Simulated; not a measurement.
# Pr2Te8K2, PBEsol: a self-consistent calculation at fixed positions

Program: an electronic-structure code (development build), plane waves with its own PAW datasets. The cell is a slab in vacuum. It was generated, and needn't be a real material.

## Input

Lengths are in Å, energies in eV and positions fractional. Keys for the starting density, mixing and convergence are left out.

```yaml
crystal:
  lattice:
    - [6.807509, 0.0, 0.0]
    - [0.238539, 6.819993, 0.0]
    - [0.0, 0.0, 23.70826802]
  atoms:
    - { symbol: Pr, position: [0.230233, 0.274052, 0.54846865] }
    - { symbol: Pr, position: [0.770926, 0.761057, 0.54497404] }
    - { symbol: Te, position: [0.657452, 0.151831, 0.47112644] }
    - { symbol: Te, position: [0.421864, 0.647201, 0.47632568] }
    - { symbol: Te, position: [0.917725, 0.381595, 0.47453104] }
    - { symbol: Te, position: [0.171338, 0.893581, 0.48823403] }
    - { symbol: Te, position: [0.672569, 0.345212, 0.63873485] }
    - { symbol: Te, position: [0.417546, 0.875505, 0.64147529] }
    - { symbol: Te, position: [0.966785, 0.08217, 0.63577716] }
    - { symbol: Te, position: [0.157213, 0.620023, 0.62600716] }
    - { symbol: K, position: [0.223869, 0.25346, 0.37261409] }
    - { symbol: K, position: [0.719036, 0.783828, 0.35852471] }
kpoints:
  mp_grid: { grid: [3, 3, 1], shift: [0.5, 0.5, 0.0] }
magnetization:
  spin_polarized: false
scf:
  occupations: { method: fermi_dirac }
  lower_state_search: "off"
hamiltonian:
  pseudopotentials: { kind: paw }
  xc: pbesol
efield:
  axis: 3
  dipole_correction: true
basis:
  ecutwfc: 420
```

## Result

- Free energy: -71930.5238 eV per cell, -5994.2103 eV per atom (its zero depends on the PAW datasets)
- Energy extrapolated to zero smearing: -71930.0135 eV per cell
- Valence electrons: 172
- k-points at the start of the run: 5
- Spin: not polarised

Electrons near each atom are the smooth valence density's integral over a sphere (radii in Å: Pr 1.40, Te 1.40, K 1.40). The spheres may overlap, only waves up to 11 Å⁻¹ are summed, and the values aren't ionic charges.

| Atom | Electrons |
|---|---|
| Pr 1 | 10.48 |
| Pr 2 | 10.38 |
| Te 3 | 14.30 |
| Te 4 | 14.39 |
| Te 5 | 14.42 |
| Te 6 | 14.39 |
| Te 7 | 14.06 |
| Te 8 | 14.12 |
| Te 9 | 14.14 |
| Te 10 | 14.20 |
| K 11 | 7.81 |
| K 12 | 7.79 |

Long-wave Fourier components of the smooth valence density, as its integral over the cell times exp(-iG·r), in electrons:

| h k l | d, Å | Re | Im |
|---|---|---|---|
| 0 0 1 | 23.708 | -141 | 33.0 |
| 0 0 2 | 11.854 | 69.1 | -40.4 |
| 0 0 3 | 7.903 | -6.09 | 16.4 |
| 0 1 0 | 6.820 | 4.98 | -0.21 |
| 1 0 0 | 6.803 | 3.98 | -3.76 |
| 0 1 1 | 6.554 | -3.73 | 3.20 |
| 0 1 -1 | 6.554 | -1.33 | -2.38 |
| 1 0 1 | 6.539 | 0.05 | 6.85 |
| 1 0 -1 | 6.539 | -7.90 | 0.51 |
| 0 0 4 | 5.927 | -12.9 | 21.3 |
| 0 1 2 | 5.912 | 0.90 | -3.60 |
| 0 1 -2 | 5.912 | -5.86 | 2.43 |
| 1 0 2 | 5.901 | -2.81 | -8.94 |
| 1 0 -2 | 5.901 | 9.20 | 3.03 |

This state isn't known to be the ground state.
